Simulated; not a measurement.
# Sn2Sb2O6H2, r2SCAN: a self-consistent calculation at fixed positions

Program: an electronic-structure code (development build), plane waves with its own PAW datasets. The cell is a known structure type with other elements put in, at an estimated volume. It was generated, and needn't be a real material.

## Input

Lengths are in Å, energies in eV and positions fractional. Keys for the starting density, mixing and convergence are left out.

```yaml
crystal:
  lattice:
    - [4.905538, 0.0, 4.219346]
    - [3.716883, -6.485806, 0.0]
    - [2.528229, 0.0, -4.219346]
  atoms:
    - { symbol: Sn, position: [0.75608, 0.27076, 0.82781] }
    - { symbol: Sn, position: [0.02684, 0.72924, 0.59857] }
    - { symbol: Sb, position: [0.36444, 0.27832, 0.25664] }
    - { symbol: Sb, position: [0.64276, 0.72168, 0.03496] }
    - { symbol: O, position: [0.5957, 0.1586, 0.1785] }
    - { symbol: O, position: [0.7543, 0.8414, 0.8371] }
    - { symbol: O, position: [0.1453, 0.4368, 0.9722] }
    - { symbol: O, position: [0.5821, 0.5632, 0.909] }
    - { symbol: O, position: [0.4087, 0.3864, 0.4878] }
    - { symbol: O, position: [0.7951, 0.6136, 0.3742] }
    - { symbol: H, position: [0.266069, 0.142695, 0.379475] }
    - { symbol: H, position: [0.408764, 0.857305, 0.02217] }
kpoints:
  mp_grid: { grid: [3, 3, 4], shift: [0.5, 0.0, 0.0] }
magnetization:
  spin_polarized: false
scf:
  occupations: { method: fermi_dirac }
  lower_state_search: "off"
hamiltonian:
  pseudopotentials: { kind: paw }
  xc: r2scan
basis:
  ecutwfc: 500
```

## Result

- Free energy: -28500.9940 eV per cell, -2375.0828 eV per atom (its zero depends on the PAW datasets)
- Energy extrapolated to zero smearing: -28500.9940 eV per cell
- Valence electrons: 96
- k-points at the start of the run: 19
- Spin: not polarised

Electrons near each atom are the smooth valence density's integral over a sphere (radii in Å: Sn 1.40, Sb 1.40, O 0.95, H 0.66). The spheres may overlap, only waves up to 11 Å⁻¹ are summed, and the values aren't ionic charges.

| Atom | Electrons |
|---|---|
| Sn 1 | 11.97 |
| Sn 2 | 11.97 |
| Sb 3 | 16.82 |
| Sb 4 | 16.82 |
| O 5 | 6.06 |
| O 6 | 6.06 |
| O 7 | 6.05 |
| O 8 | 6.05 |
| O 9 | 6.05 |
| O 10 | 6.05 |
| H 11 | 0.86 |
| H 12 | 0.86 |

Long-wave Fourier components of the smooth valence density, as its integral over the cell times exp(-iG·r), in electrons:

| h k l | d, Å | Re | Im |
|---|---|---|---|
| 0 1 0 | 6.486 | -19.5 | 0.00 |
| 1 0 0 | 5.723 | -14.0 | 18.1 |
| 1 1 0 | 5.723 | -14.0 | 18.1 |
| 0 0 1 | 4.541 | 12.9 | 0.36 |
| 0 1 1 | 4.541 | -12.9 | -0.36 |
| 1 -1 0 | 3.579 | 15.6 | -10.4 |
| 1 2 0 | 3.579 | 15.6 | -10.4 |
| 1 -1 -1 | 3.537 | 8.07 | 32.6 |
| 1 1 -1 | 3.537 | -8.07 | -32.6 |
| 0 2 0 | 3.243 | -30.2 | 0.00 |
| 0 1 -1 | 3.227 | 10.1 | 0.79 |
| 0 2 1 | 3.227 | -10.1 | 0.79 |
| 2 1 0 | 3.188 | 17.1 | 9.75 |
| 1 0 1 | 3.133 | -23.2 | 27.4 |

This state isn't known to be the ground state.
